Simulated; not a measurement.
# GaN, r2SCAN: a self-consistent calculation at fixed positions

Program: an electronic-structure code (development build), plane waves with its own PAW datasets. The cell matches entry 1536825 of the Crystallography Open Database, at 0.984 times its volume per atom.

## Input

Lengths are in Å, energies in eV and positions fractional. Keys for the starting density, mixing and convergence are left out.

```yaml
crystal:
  lattice:
    - [0.0, 1.981959, 1.981959]
    - [1.981959, 0.0, 1.981959]
    - [1.981959, 1.981959, 0.0]
  atoms:
    - { symbol: Ga, position: [0.5, 0.5, 0.5] }
    - { symbol: "N", position: [0.0, 0.0, 0.0] }
kpoints:
  mp_grid: { grid: [8, 8, 8], shift: [0.0, 0.0, 0.0] }
magnetization:
  spin_polarized: false
scf:
  occupations: { method: fermi_dirac }
  lower_state_search: "off"
hamiltonian:
  pseudopotentials: { kind: paw }
  xc: r2scan
basis:
  ecutwfc: 500
```

## Result

- Free energy: -4174.8630 eV per cell, -2087.4315 eV per atom (its zero depends on the PAW datasets)
- Energy extrapolated to zero smearing: -4174.8630 eV per cell
- Valence electrons: 18
- k-points at the start of the run: 29
- Spin: not polarised

Electrons near each atom are the smooth valence density's integral over a sphere (radii in Å: Ga 1.40, N 1.02). The spheres may overlap, only waves up to 11 Å⁻¹ are summed, and the values aren't ionic charges.

| Atom | Electrons |
|---|---|
| Ga 1 | 13.49 |
| N 2 | 5.32 |

Long-wave Fourier components of the smooth valence density, as its integral over the cell times exp(-iG·r), in electrons:

| h k l | d, Å | Re | Im |
|---|---|---|---|
| 0 0 1 | 2.289 | -5.02 | 0.00 |
| 0 1 0 | 2.289 | -5.02 | 0.00 |
| 1 0 0 | 2.289 | -5.02 | 0.00 |
| 1 1 1 | 2.289 | -5.02 | 0.00 |
| 0 1 1 | 1.982 | 9.10 | 0.00 |
| 1 0 1 | 1.982 | 9.10 | 0.00 |
| 1 1 0 | 1.982 | 9.10 | 0.00 |
| 0 1 -1 | 1.401 | 5.89 | 0.00 |
| 1 0 -1 | 1.401 | 5.89 | 0.00 |
| 1 1 2 | 1.401 | 5.89 | 0.00 |
| 1 2 1 | 1.401 | 5.89 | 0.00 |
| 1 -1 0 | 1.401 | 5.89 | 0.00 |
| 2 1 1 | 1.401 | 5.89 | 0.00 |
| 0 1 2 | 1.195 | -3.74 | 0.00 |

This state isn't known to be the ground state.
